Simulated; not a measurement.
# Ca2Mg4As4, a composed functional: a self-consistent calculation at fixed positions

Program: an electronic-structure code (development build), plane waves with its own PAW datasets. The cell is a slab in vacuum. It was generated, and needn't be a real material.

## Input

Lengths are in Å, energies in eV and positions fractional. Keys for the starting density, mixing and convergence are left out.

```yaml
crystal:
  lattice:
    - [4.413516, 0.0, 0.0]
    - [-0.018816, 7.262289, 0.0]
    - [0.0, 0.0, 23.35942437]
  atoms:
    - { symbol: Ca, position: [0.402845, 0.015087, 0.47278425] }
    - { symbol: Ca, position: [0.892807, 0.043537, 0.63612117] }
    - { symbol: Mg, position: [0.393322, 0.678689, 0.37095243] }
    - { symbol: Mg, position: [0.952436, 0.636471, 0.52939342] }
    - { symbol: Mg, position: [0.862058, 0.373061, 0.41974456] }
    - { symbol: Mg, position: [0.425963, 0.361499, 0.59044872] }
    - { symbol: As, position: [0.474541, 0.249888, 0.36387883] }
    - { symbol: As, position: [0.91962, 0.239727, 0.54014172] }
    - { symbol: As, position: [0.855335, 0.725683, 0.42404898] }
    - { symbol: As, position: [0.355688, 0.728942, 0.58737486] }
kpoints:
  mp_grid: { grid: [4, 3, 1], shift: [0.0, 0.5, 0.0] }
magnetization:
  spin_polarized: false
scf:
  occupations: { method: cold, width: 0.0454 }
  lower_state_search: "off"
hamiltonian:
  pseudopotentials: { kind: paw }
  xc:
    exchange: { pbe: { weight: 1.0, kappa: 0.519, mu: 0.1923 } }
    correlation: pbe
efield:
  axis: 3
  dipole_correction: true
basis:
  ecutwfc: 420
```

## Result

- Free energy: -30638.8919 eV per cell, -3063.8892 eV per atom (its zero depends on the PAW datasets)
- Energy extrapolated to zero smearing: -30638.8899 eV per cell
- Valence electrons: 120
- k-points at the start of the run: 7
- Spin: not polarised

Electrons near each atom are the smooth valence density's integral over a sphere (radii in Å: Ca 1.40, Mg 1.40, As 1.40). The spheres may overlap, only waves up to 11 Å⁻¹ are summed, and the values aren't ionic charges.

| Atom | Electrons |
|---|---|
| Ca 1 | 8.36 |
| Ca 2 | 8.41 |
| Mg 3 | 8.87 |
| Mg 4 | 9.07 |
| Mg 5 | 9.08 |
| Mg 6 | 8.94 |
| As 7 | 13.89 |
| As 8 | 14.16 |
| As 9 | 14.21 |
| As 10 | 14.06 |

Long-wave Fourier components of the smooth valence density, as its integral over the cell times exp(-iG·r), in electrons:

| h k l | d, Å | Re | Im |
|---|---|---|---|
| 0 0 1 | 23.359 | -100 | -5.70 |
| 0 0 2 | 11.680 | 51.2 | 5.64 |
| 0 0 3 | 7.787 | 0.18 | 1.48 |
| 0 1 0 | 7.262 | -8.42 | -1.86 |
| 0 1 1 | 6.935 | 6.49 | 6.55 |
| 0 1 -1 | 6.935 | 9.10 | -6.47 |
| 0 1 2 | 6.167 | -5.59 | -4.11 |
| 0 1 -2 | 6.167 | -5.27 | 10.6 |
| 0 0 4 | 5.840 | -31.4 | -11.5 |
| 0 1 3 | 5.311 | 5.14 | -2.44 |
| 0 1 -3 | 5.311 | -4.03 | -4.90 |
| 0 0 5 | 4.672 | 35.8 | 18.0 |
| 0 1 4 | 4.551 | -3.07 | 7.19 |
| 0 1 -4 | 4.551 | 15.7 | -8.87 |

This state isn't known to be the ground state.
